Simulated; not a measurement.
# Sn2S4Nb2, PBEsol with spin-orbit coupling: a self-consistent calculation at fixed positions

Program: an electronic-structure code (development build), plane waves with its own PAW datasets. The cell is a known structure type with other elements put in, at an estimated volume. It was generated, and needn't be a real material.

## Input

Lengths are in Å, energies in eV and positions fractional. Keys for the starting density, mixing and convergence are left out.

```yaml
crystal:
  lattice:
    - [1.933798, 3.349438, 0.0]
    - [-3.867596, 4.465917, 6.522003]
    - [1.933798, 1.116479, 6.522003]
  atoms:
    - { symbol: Sn, position: [0.0, 0.0, 0.0] }
    - { symbol: Sn, position: [0.5, 0.5, 0.5] }
    - { symbol: S, position: [0.114155, 0.628615, 0.143075] }
    - { symbol: S, position: [0.614155, 0.128615, 0.643075] }
    - { symbol: S, position: [0.385845, 0.871385, 0.356925] }
    - { symbol: S, position: [0.885845, 0.371385, 0.856925] }
    - { symbol: Nb, position: [0.25, 0.25, 0.25], spin: 1, spin_axis: [0.28052, 0.16196, 0.94609] }
    - { symbol: Nb, position: [0.75, 0.75, 0.75], spin: -1, spin_axis: [0.28052, 0.16196, 0.94609] }
kpoints:
  mp_grid: { grid: [5, 3, 4], shift: [0.5, 0.5, 0.0] }
magnetization:
  noncollinear: true
  spin_orbit: true
scf:
  occupations: { method: gaussian, width: 0.0421 }
hamiltonian:
  pseudopotentials: { kind: paw_fr }
  xc: pbesol
basis:
  ecutwfc: 420
```

## Result

- Free energy: -24436.6215 eV per cell, -3054.5777 eV per atom (its zero depends on the PAW datasets)
- Energy extrapolated to zero smearing: -24436.6203 eV per cell
- Valence electrons: 78
- k-points at the start of the run: 31
- Spin: spinor wavefunctions
- Total spin moment of the cell: about (0.0, 0.0, 0.0) μB

Electrons near each atom are the smooth valence density's integral over a sphere (radii in Å: Sn 1.40, S 1.32, Nb 1.40). The spheres may overlap, only waves up to 11 Å⁻¹ are summed, and the values aren't ionic charges. The spin moments are the program's own, under a smooth weight round each atom that overlaps its neighbours', so an atom can show some of a neighbour's spin and they needn't add up to the total.

| Atom | Electrons | Spin moment (x, y, z), μB |
|---|---|---|
| Sn 1 | 12.22 | 0.00, 0.00, 0.00 |
| Sn 2 | 12.22 | 0.00, 0.00, 0.00 |
| S 3 | 5.35 | -0.01, -0.01, 0.00 |
| S 4 | 5.35 | 0.01, 0.01, 0.00 |
| S 5 | 5.35 | -0.01, -0.01, 0.00 |
| S 6 | 5.35 | 0.01, 0.01, 0.00 |
| Nb 7 | 10.98 | 0.55, 0.97, 0.04 |
| Nb 8 | 10.98 | -0.55, -0.97, -0.04 |

Long-wave Fourier components of the smooth valence density, as the integral over the cell of the density times exp(-iG·r), in electrons:

| h k l | d, Å | Re | Im |
|---|---|---|---|
| 0 1 1 | 6.522 | 4.85 | 0.00 |
| 1 1 0 | 3.301 | 2.07 | 0.00 |
| 0 2 0 | 3.301 | 2.07 | 0.00 |
| 1 0 1 | 3.301 | 2.07 | 0.00 |
| 0 2 2 | 3.261 | 20.5 | 0.00 |
| 1 2 1 | 3.169 | 19.9 | 0.00 |
| 0 1 -1 | 3.169 | 19.9 | 0.00 |
| 1 -1 0 | 3.169 | 19.9 | 0.00 |
| 1 0 -1 | 2.764 | 36.0 | 0.00 |
| 0 3 1 | 2.764 | 36.0 | 0.00 |
| 1 1 2 | 2.764 | 36.0 | 0.00 |
| 1 3 2 | 2.545 | 1.17 | 0.00 |
| 0 0 2 | 2.545 | 1.14 | 0.00 |
| 1 -2 -1 | 2.545 | 1.17 | 0.00 |

This state isn't known to be the ground state.
